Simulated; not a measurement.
# Bi4FeSe7, LDA: a self-consistent calculation at fixed positions

Program: an electronic-structure code (development build), plane waves with its own PAW datasets. The cell is a known structure type with other elements put in, at an estimated volume. It was generated, and needn't be a real material.

## Input

Lengths are in Å, energies in eV and positions fractional. Keys for the starting density, mixing and convergence are left out.

```yaml
crystal:
  lattice:
    - [0.0, 4.089826, 0.0]
    - [6.576855, -2.044913, 0.0]
    - [3.026, 0.0, -11.802601]
  atoms:
    - { symbol: Bi, position: [0.12117, 0.24234, 0.07517] }
    - { symbol: Bi, position: [0.87883, 0.75766, 0.92483] }
    - { symbol: Bi, position: [0.32044, 0.64088, 0.33851] }
    - { symbol: Bi, position: [0.67956, 0.35912, 0.66149] }
    - { symbol: Fe, position: [0.0, 0.0, 0.5] }
    - { symbol: Se, position: [0.9703, 0.9406, 0.3067] }
    - { symbol: Se, position: [0.0297, 0.0594, 0.6933] }
    - { symbol: Se, position: [0.2552, 0.5104, 0.8564] }
    - { symbol: Se, position: [0.7448, 0.4896, 0.1436] }
    - { symbol: Se, position: [0.3536, 0.7072, 0.5475] }
    - { symbol: Se, position: [0.6464, 0.2928, 0.4525] }
    - { symbol: Se, position: [0.5, 0.0, 0.0] }
kpoints:
  mp_grid: { grid: [5, 3, 2], shift: [0.0, 0.0, 0.0] }
magnetization:
  spin_polarized: false
scf:
  occupations: { method: cold, width: 0.0647 }
  lower_state_search: "off"
hamiltonian:
  pseudopotentials: { kind: paw }
  xc: lda
basis:
  ecutwfc: 420
```

## Result

- Free energy: -90448.1749 eV per cell, -7537.3479 eV per atom (its zero depends on the PAW datasets)
- Energy extrapolated to zero smearing: -90448.1749 eV per cell
- Valence electrons: 188
- k-points at the start of the run: 16
- Spin: not polarised

Electrons near each atom are the smooth valence density's integral over a sphere (radii in Å: Bi 1.40, Fe 1.40, Se 1.40). The spheres may overlap, only waves up to 11 Å⁻¹ are summed, and the values aren't ionic charges.

| Atom | Electrons |
|---|---|
| Bi 1 | 12.71 |
| Bi 2 | 12.71 |
| Bi 3 | 12.72 |
| Bi 4 | 12.72 |
| Fe 5 | 15.35 |
| Se 6 | 14.99 |
| Se 7 | 14.99 |
| Se 8 | 14.94 |
| Se 9 | 14.94 |
| Se 10 | 14.92 |
| Se 11 | 14.92 |
| Se 12 | 14.98 |

Long-wave Fourier components of the smooth valence density, as its integral over the cell times exp(-iG·r), in electrons:

| h k l | d, Å | Re | Im |
|---|---|---|---|
| 0 0 1 | 11.803 | -11.0 | 0.00 |
| 0 1 0 | 6.371 | 4.82 | 0.00 |
| 0 1 1 | 6.298 | -5.37 | 0.00 |
| 0 0 2 | 5.901 | 27.7 | 0.00 |
| 0 1 -1 | 5.102 | -15.5 | 0.00 |
| 0 1 2 | 4.991 | -11.9 | 0.00 |
| 0 0 3 | 3.934 | 5.85 | 0.00 |
| 1 0 0 | 3.894 | 14.8 | 0.00 |
| 1 -1 0 | 3.894 | 14.8 | 0.00 |
| 0 1 -2 | 3.876 | 37.7 | 0.00 |
| 0 1 3 | 3.795 | -6.87 | 0.00 |
| 1 0 1 | 3.784 | 5.54 | 0.00 |
| 1 -1 -1 | 3.784 | 5.54 | 0.00 |
| 1 0 -1 | 3.617 | -12.0 | 0.00 |

This state isn't known to be the ground state.
